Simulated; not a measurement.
# Cu2Sc2O4, r2SCAN +U: a self-consistent calculation at fixed positions

Program: an electronic-structure code (development build), plane waves with its own PAW datasets. The cell is strained, with displaced atoms. It was generated, and needn't be a real material.

## Input

Lengths are in Å, energies in eV and positions fractional. Keys for the starting density, mixing and convergence are left out.

```yaml
crystal:
  lattice:
    - [1.786844, 2.667318, 0.041771]
    - [-1.681278, 2.60637, -0.018118]
    - [0.212242, 0.048395, 11.398763]
  atoms:
    - { symbol: Cu, position: [0.33161, 0.343176, 0.256385] }
    - { symbol: Cu, position: [0.654469, 0.625431, 0.752055] }
    - { symbol: Sc, position: [0.013078, 0.99053, 0.999627] }
    - { symbol: Sc, position: [0.966414, 0.00189, 0.496912] }
    - { symbol: O, position: [0.329419, 0.337272, 0.092591] }
    - { symbol: O, position: [0.643699, 0.74225, 0.586392] }
    - { symbol: O, position: [0.406496, 0.30381, 0.420523] }
    - { symbol: O, position: [0.716887, 0.631408, 0.916751] }
kpoints:
  mp_grid: { grid: [6, 6, 2], shift: [0.5, 0.5, 0.0] }
magnetization:
  spin_polarized: true
scf:
  occupations: { method: gaussian, width: 0.1036 }
hamiltonian:
  pseudopotentials: { kind: paw }
  xc: r2scan
  hubbard:
    projectors: all-electron-ortho-atomic
    sites: [{ species: Cu, l: d, u_eff: 6.63 }]
basis:
  ecutwfc: 500
```

## Result

- Free energy: -19825.5032 eV per cell, -2478.1879 eV per atom (its zero depends on the PAW datasets)
- Energy extrapolated to zero smearing: -19825.5032 eV per cell
- Valence electrons: 84
- k-points at the start of the run: 36
- Spin: collinear, with every site's spin moment under 0.01 μB

Electrons near each atom are the smooth valence density's integral over a sphere (radii in Å: Cu 1.40, Sc 1.40, O 0.95). The spheres may overlap, only waves up to 11 Å⁻¹ are summed, and the values aren't ionic charges.

| Atom | Electrons |
|---|---|
| Cu 1 | 18.83 |
| Cu 2 | 18.70 |
| Sc 3 | 9.99 |
| Sc 4 | 10.39 |
| O 5 | 5.77 |
| O 6 | 5.80 |
| O 7 | 5.81 |
| O 8 | 5.80 |

Long-wave Fourier components of the smooth valence density, as its integral over the cell times exp(-iG·r), in electrons:

| h k l | d, Å | Re | Im |
|---|---|---|---|
| 0 0 1 | 11.393 | -0.71 | -0.24 |
| 0 0 2 | 5.697 | -6.07 | 1.65 |
| 0 0 3 | 3.798 | 0.33 | -0.41 |
| 1 0 0 | 2.946 | -12.7 | 1.63 |
| 1 0 1 | 2.877 | -28.2 | -1.52 |
| 0 0 4 | 2.848 | 31.0 | -1.52 |
| 0 1 0 | 2.847 | -12.9 | -1.76 |
| 1 0 -1 | 2.829 | 34.5 | -1.31 |
| 0 1 -1 | 2.778 | 26.6 | 2.48 |
| 0 1 1 | 2.746 | -32.1 | -1.32 |
| 1 0 2 | 2.655 | 19.9 | 2.11 |
| 1 1 0 | 2.635 | -6.38 | 1.23 |
| 1 0 -2 | 2.581 | 22.3 | 2.21 |
| 0 1 -2 | 2.572 | 23.2 | 3.85 |

This state isn't known to be the ground state.
